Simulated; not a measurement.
# Li4Si2O8, PBE: a self-consistent calculation at fixed positions

Program: an electronic-structure code (development build), plane waves with its own PAW datasets. The cell is a known structure type with other elements put in, at an estimated volume. It was generated, and needn't be a real material.

## Input

Lengths are in Å, energies in eV and positions fractional. Keys for the starting density, mixing and convergence are left out.

```yaml
crystal:
  lattice:
    - [0.0, 4.151293, 4.151293]
    - [4.151293, 0.0, 4.151293]
    - [4.151293, 4.151293, 0.0]
  atoms:
    - { symbol: Li, position: [0.625, 0.625, 0.625] }
    - { symbol: Li, position: [0.125, 0.625, 0.625] }
    - { symbol: Li, position: [0.625, 0.625, 0.125] }
    - { symbol: Li, position: [0.625, 0.125, 0.625] }
    - { symbol: Si, position: [0.0, 0.0, 0.0] }
    - { symbol: Si, position: [0.25, 0.25, 0.25] }
    - { symbol: O, position: [0.368, 0.368, 0.368] }
    - { symbol: O, position: [0.354, 0.882, 0.882] }
    - { symbol: O, position: [0.368, 0.368, 0.896] }
    - { symbol: O, position: [0.882, 0.354, 0.882] }
    - { symbol: O, position: [0.896, 0.368, 0.368] }
    - { symbol: O, position: [0.882, 0.882, 0.882] }
    - { symbol: O, position: [0.368, 0.896, 0.368] }
    - { symbol: O, position: [0.882, 0.882, 0.354] }
kpoints:
  mp_grid: { grid: [4, 4, 4], shift: [0.0, 0.0, 0.0] }
magnetization:
  spin_polarized: false
scf:
  occupations: { method: methfessel_paxton, width: 0.1344 }
  lower_state_search: "off"
hamiltonian:
  pseudopotentials: { kind: paw }
  xc: pbe
basis:
  ecutwfc: 420
```

## Result

- Free energy: -6634.1494 eV per cell, -473.8678 eV per atom (its zero depends on the PAW datasets)
- Energy extrapolated to zero smearing: -6634.1428 eV per cell
- Valence electrons: 68
- k-points at the start of the run: 8
- Spin: not polarised

Electrons near each atom are the smooth valence density's integral over a sphere (radii in Å: Li 1.40, Si 1.40, O 0.95). The spheres may overlap, only waves up to 11 Å⁻¹ are summed, and the values aren't ionic charges.

| Atom | Electrons |
|---|---|
| Li 1 | 3.14 |
| Li 2 | 3.14 |
| Li 3 | 3.14 |
| Li 4 | 3.14 |
| Si 5 | 6.11 |
| Si 6 | 6.11 |
| O 7 | 5.63 |
| O 8 | 5.63 |
| O 9 | 5.63 |
| O 10 | 5.63 |
| O 11 | 5.63 |
| O 12 | 5.63 |
| O 13 | 5.63 |
| O 14 | 5.63 |

Long-wave Fourier components of the smooth valence density, as its integral over the cell times exp(-iG·r), in electrons:

| h k l | d, Å | Re | Im |
|---|---|---|---|
| 0 0 1 | 4.793 | 0.91 | -0.91 |
| 0 1 0 | 4.793 | 0.91 | -0.91 |
| 1 0 0 | 4.793 | 0.91 | -0.91 |
| 1 1 1 | 4.793 | 0.91 | 0.91 |
| 0 1 -1 | 2.935 | 1.91 | 0.00 |
| 1 0 -1 | 2.935 | 1.91 | 0.00 |
| 1 1 2 | 2.935 | 1.91 | 0.00 |
| 1 -1 0 | 2.935 | 1.91 | 0.00 |
| 1 2 1 | 2.935 | 1.91 | 0.00 |
| 2 1 1 | 2.935 | 1.91 | 0.00 |
| 0 1 2 | 2.503 | 3.41 | 3.41 |
| 0 2 1 | 2.503 | 3.41 | 3.41 |
| 1 0 2 | 2.503 | 3.41 | 3.41 |
| 1 1 -1 | 2.503 | 3.41 | -3.41 |

This state isn't known to be the ground state.
